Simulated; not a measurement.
# LaPd2Si2, PBE: a self-consistent calculation at fixed positions

Program: an electronic-structure code (development build), plane waves with its own PAW datasets. The cell matches entry 1538949 of the Crystallography Open Database, at 0.977 times its volume per atom.

## Input

Lengths are in Å, energies in eV and positions fractional. Keys for the starting density, mixing and convergence are left out.

```yaml
crystal:
  lattice:
    - [-2.12606316, 2.12606316, 4.90294172]
    - [2.12606316, -2.12606316, 4.90294172]
    - [2.12606316, 2.12606316, -4.90294172]
  atoms:
    - { symbol: La, position: [0.0, 0.0, 0.0] }
    - { symbol: Pd, position: [0.75, 0.25, 0.5] }
    - { symbol: Pd, position: [0.25, 0.75, 0.5] }
    - { symbol: Si, position: [0.375, 0.375, 0.0] }
    - { symbol: Si, position: [0.625, 0.625, 0.0] }
kpoints:
  mp_grid: { grid: [5, 5, 6], shift: [0.5, 0.5, 0.0] }
magnetization:
  spin_polarized: false
scf:
  occupations: { method: fermi_dirac }
  lower_state_search: "off"
hamiltonian:
  pseudopotentials: { kind: paw }
  xc: pbe
basis:
  ecutwfc: 420
```

## Result

- Free energy: -21472.0042 eV per cell, -4294.4008 eV per atom (its zero depends on the PAW datasets)
- Energy extrapolated to zero smearing: -21471.9604 eV per cell
- Valence electrons: 55
- k-points at the start of the run: 48
- Spin: not polarised

Electrons near each atom are the smooth valence density's integral over a sphere (radii in Å: La 1.40, Pd 1.40, Si 1.40). The spheres may overlap, only waves up to 11 Å⁻¹ are summed, and the values aren't ionic charges.

| Atom | Electrons |
|---|---|
| La 1 | 8.24 |
| Pd 2 | 17.57 |
| Pd 3 | 17.57 |
| Si 4 | 3.66 |
| Si 5 | 3.66 |

Long-wave Fourier components of the smooth valence density, as its integral over the cell times exp(-iG·r), in electrons:

| h k l | d, Å | Re | Im |
|---|---|---|---|
| 1 1 -1 | 4.903 | -23.0 | 0.00 |
| 0 1 0 | 3.901 | 3.11 | 0.00 |
| 0 1 -1 | 3.901 | 3.11 | 0.00 |
| 1 0 0 | 3.901 | 3.11 | 0.00 |
| 1 0 -1 | 3.901 | 3.11 | 0.00 |
| 0 0 1 | 3.007 | -17.2 | 0.00 |
| 1 -1 0 | 3.007 | -17.2 | 0.00 |
| 1 2 -2 | 2.591 | 3.85 | 0.00 |
| 1 2 -1 | 2.591 | 3.85 | 0.00 |
| 2 1 -2 | 2.591 | 3.85 | 0.00 |
| 2 1 -1 | 2.591 | 3.85 | 0.00 |
| 0 2 -1 | 2.563 | 23.1 | 0.00 |
| 1 1 0 | 2.563 | 23.1 | 0.00 |
| 1 1 -2 | 2.563 | 23.1 | 0.00 |

This state isn't known to be the ground state.
